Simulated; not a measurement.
# BrSmBi2O4, a composed functional: a self-consistent calculation at fixed positions

Program: an electronic-structure code (development build), plane waves with its own PAW datasets. The cell is strained, with displaced atoms. It was generated, and needn't be a real material.

## Input

Lengths are in Å, energies in eV and positions fractional. Keys for the starting density, mixing and convergence are left out.

```yaml
crystal:
  lattice:
    - [3.7976, 0.016902, 0.01525]
    - [0.016902, 3.821224, -0.00651]
    - [0.035875, -0.015314, 8.940907]
  atoms:
    - { symbol: Br, position: [0.996804, 0.992466, 0.500547] }
    - { symbol: Sm, position: [0.0209, 0.011116, 0.000951] }
    - { symbol: Bi, position: [0.493775, 0.490063, 0.730189] }
    - { symbol: Bi, position: [0.536257, 0.572303, 0.261654] }
    - { symbol: O, position: [0.468395, 0.026748, 0.834463] }
    - { symbol: O, position: [0.989969, 0.485113, 0.834356] }
    - { symbol: O, position: [0.501533, 0.026971, 0.145593] }
    - { symbol: O, position: [0.006816, 0.50283, 0.137388] }
kpoints:
  mp_grid: { grid: [5, 5, 2], shift: [0.5, 0.5, 0.0] }
magnetization:
  spin_polarized: false
scf:
  occupations: { method: gaussian, width: 0.049 }
  lower_state_search: "off"
hamiltonian:
  pseudopotentials: { kind: paw }
  xc: { exchange: { b88: 0.88, rpbe: 0.12 }, correlation: pbesol }
basis:
  ecutwfc: 420
```

## Result

- Free energy: -38270.4279 eV per cell, -4783.8035 eV per atom (its zero depends on the PAW datasets)
- Energy extrapolated to zero smearing: -38270.4094 eV per cell
- Valence electrons: 77
- k-points at the start of the run: 26
- Spin: not polarised

Electrons near each atom are the smooth valence density's integral over a sphere (radii in Å: Br 1.40, Sm 1.40, Bi 1.40, O 0.95). The spheres may overlap, only waves up to 11 Å⁻¹ are summed, and the values aren't ionic charges.

| Atom | Electrons |
|---|---|
| Br 1 | 6.11 |
| Sm 2 | 13.97 |
| Bi 3 | 13.05 |
| Bi 4 | 12.91 |
| O 5 | 5.80 |
| O 6 | 5.78 |
| O 7 | 5.80 |
| O 8 | 5.78 |

Long-wave Fourier components of the smooth valence density, as its integral over the cell times exp(-iG·r), in electrons:

| h k l | d, Å | Re | Im |
|---|---|---|---|
| 0 0 1 | 8.941 | 18.8 | 0.92 |
| 0 0 2 | 4.470 | -12.0 | -2.37 |
| 0 1 0 | 3.821 | -3.74 | 0.99 |
| 1 0 0 | 3.797 | -4.30 | -0.37 |
| 0 1 -1 | 3.518 | 2.90 | -1.17 |
| 0 1 1 | 3.509 | 12.9 | -3.27 |
| 1 0 1 | 3.505 | 11.2 | -1.91 |
| 1 0 -1 | 3.485 | 5.54 | -1.92 |
| 0 0 3 | 2.980 | -6.60 | -3.72 |
| 0 1 -2 | 2.910 | 25.1 | -3.45 |
| 1 0 2 | 2.906 | 26.2 | -1.43 |
| 0 1 2 | 2.900 | 24.6 | -1.62 |
| 1 0 -2 | 2.883 | 25.9 | -2.78 |
| 1 1 0 | 2.706 | 5.58 | -4.90 |

This state isn't known to be the ground state.
